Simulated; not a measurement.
# Ru2MnSb, a composed functional: a self-consistent calculation at fixed positions

Program: an electronic-structure code (development build), plane waves with its own PAW datasets. The cell is a known structure type with other elements put in, at an estimated volume. It was generated, and needn't be a real material.

## Input

Lengths are in Å, energies in eV and positions fractional. Keys for the starting density, mixing and convergence are left out.

```yaml
crystal:
  lattice:
    - [0.0, 3.09348, 3.09348]
    - [3.09348, 0.0, 3.09348]
    - [3.09348, 3.09348, 0.0]
  atoms:
    - { symbol: Ru, position: [0.25, 0.25, 0.25] }
    - { symbol: Ru, position: [0.75, 0.75, 0.75] }
    - { symbol: Mn, position: [0.5, 0.5, 0.5] }
    - { symbol: Sb, position: [0.0, 0.0, 0.0] }
kpoints:
  mp_grid: { grid: [5, 5, 5], shift: [0.0, 0.0, 0.0] }
magnetization:
  spin_polarized: false
scf:
  occupations: { method: fermi_dirac }
  lower_state_search: "off"
hamiltonian:
  pseudopotentials: { kind: paw }
  xc: { exchange: r2scan, correlation: pbe }
basis:
  ecutwfc: 500
```

## Result

- Free energy: -22181.1055 eV per cell, -5545.2764 eV per atom (its zero depends on the PAW datasets)
- Energy extrapolated to zero smearing: -22181.0432 eV per cell
- Valence electrons: 62
- k-points at the start of the run: 10
- Spin: not polarised

Electrons near each atom are the smooth valence density's integral over a sphere (radii in Å: Ru 1.40, Mn 1.40, Sb 1.40). The spheres may overlap, only waves up to 11 Å⁻¹ are summed, and the values aren't ionic charges.

| Atom | Electrons |
|---|---|
| Ru 1 | 15.30 |
| Ru 2 | 15.30 |
| Mn 3 | 14.62 |
| Sb 4 | 13.45 |

Long-wave Fourier components of the smooth valence density, as its integral over the cell times exp(-iG·r), in electrons:

| h k l | d, Å | Re | Im |
|---|---|---|---|
| 0 0 1 | 3.572 | -1.41 | 0.00 |
| 0 1 0 | 3.572 | -1.41 | 0.00 |
| 1 0 0 | 3.572 | -1.41 | 0.00 |
| 1 1 1 | 3.572 | -1.41 | 0.00 |
| 0 1 1 | 3.094 | -0.21 | 0.00 |
| 1 0 1 | 3.094 | -0.21 | 0.00 |
| 1 1 0 | 3.094 | -0.21 | 0.00 |
| 0 1 -1 | 2.187 | 27.9 | 0.00 |
| 1 0 -1 | 2.187 | 27.9 | 0.00 |
| 1 1 2 | 2.187 | 27.9 | 0.00 |
| 1 -1 0 | 2.187 | 27.9 | 0.00 |
| 1 2 1 | 2.187 | 27.9 | 0.00 |
| 2 1 1 | 2.187 | 27.9 | 0.00 |
| 0 1 2 | 1.865 | -1.61 | 0.00 |

This state isn't known to be the ground state.
